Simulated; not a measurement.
# LiBiF12CrMg, r2SCAN: a self-consistent calculation at fixed positions

Program: an electronic-structure code (development build), plane waves with its own PAW datasets. The cell is a stack of two films. It was generated, and needn't be a real material.

## Input

Lengths are in Å, energies in eV and positions fractional. Keys for the starting density, mixing and convergence are left out.

```yaml
crystal:
  lattice:
    - [5.1726, 0.072422, 0.037883]
    - [-2.558513, -4.501076, 0.021819]
    - [0.066518, -0.082307, 9.431075]
  atoms:
    - { symbol: Li, position: [0.089832, 0.907196, 0.443973] }
    - { symbol: Bi, position: [0.417671, 0.563626, 0.182329] }
    - { symbol: F, position: [0.5028, 0.908378, 0.293796] }
    - { symbol: F, position: [0.691755, 0.523004, 0.303877] }
    - { symbol: F, position: [0.116116, 0.321988, 0.304735] }
    - { symbol: F, position: [0.380004, 0.253397, 0.068266] }
    - { symbol: F, position: [0.145018, 0.606846, 0.070241] }
    - { symbol: F, position: [0.737213, 0.837316, 0.074406] }
    - { symbol: Cr, position: [0.262164, 0.119353, 0.901906] }
    - { symbol: F, position: [0.271464, 0.506538, 0.550963] }
    - { symbol: F, position: [0.043048, 0.291075, 0.83538] }
    - { symbol: F, position: [0.12708, 0.843111, 0.745777] }
    - { symbol: F, position: [0.572285, 0.362802, 0.787883] }
    - { symbol: F, position: [0.461873, 0.911019, 0.95739] }
    - { symbol: F, position: [0.704038, 0.02848, 0.60257] }
    - { symbol: Mg, position: [0.913454, 0.442851, 0.672813] }
kpoints:
  mp_grid: { grid: [4, 4, 2], shift: [0.5, 0.5, 0.5] }
magnetization:
  spin_polarized: false
scf:
  occupations: { method: fermi_dirac }
  lower_state_search: "off"
hamiltonian:
  pseudopotentials: { kind: paw }
  xc: r2scan
basis:
  ecutwfc: 500
```

## Result

- Free energy: -27639.4509 eV per cell, -1727.4657 eV per atom (its zero depends on the PAW datasets)
- Energy extrapolated to zero smearing: -27639.2572 eV per cell
- Valence electrons: 126
- k-points at the start of the run: 16
- Spin: not polarised

Electrons near each atom are the smooth valence density's integral over a sphere (radii in Å: Li 1.40, Bi 1.40, F 0.96, Cr 1.40, Mg 1.40). The spheres may overlap, only waves up to 11 Å⁻¹ are summed, and the values aren't ionic charges.

| Atom | Electrons |
|---|---|
| Li 1 | 2.13 |
| Bi 2 | 14.45 |
| F 3 | 6.78 |
| F 4 | 6.78 |
| F 5 | 6.84 |
| F 6 | 6.96 |
| F 7 | 6.83 |
| F 8 | 6.85 |
| Cr 9 | 14.67 |
| F 10 | 6.64 |
| F 11 | 6.72 |
| F 12 | 6.74 |
| F 13 | 6.77 |
| F 14 | 6.71 |
| F 15 | 6.65 |
| Mg 16 | 9.72 |

Long-wave Fourier components of the smooth valence density, as its integral over the cell times exp(-iG·r), in electrons:

| h k l | d, Å | Re | Im |
|---|---|---|---|
| 0 0 1 | 9.429 | 20.9 | 1.81 |
| 0 0 2 | 4.715 | -12.6 | -4.96 |
| 1 -1 0 | 4.491 | 0.92 | 9.61 |
| 0 1 0 | 4.464 | -9.77 | -6.59 |
| 1 0 0 | 4.460 | -10.5 | -19.3 |
| 1 0 1 | 4.066 | -10.6 | 2.78 |
| 0 1 1 | 4.063 | 23.6 | 9.79 |
| 1 -1 1 | 4.060 | 27.3 | -21.0 |
| 1 -1 -1 | 4.049 | -7.63 | 3.93 |
| 0 1 -1 | 4.007 | -6.54 | -12.2 |
| 1 0 -1 | 3.999 | -11.3 | -32.8 |
| 1 0 2 | 3.275 | 6.04 | -7.10 |
| 0 1 2 | 3.271 | 29.5 | 18.9 |
| 1 -1 2 | 3.257 | 16.1 | 11.4 |

This state isn't known to be the ground state.
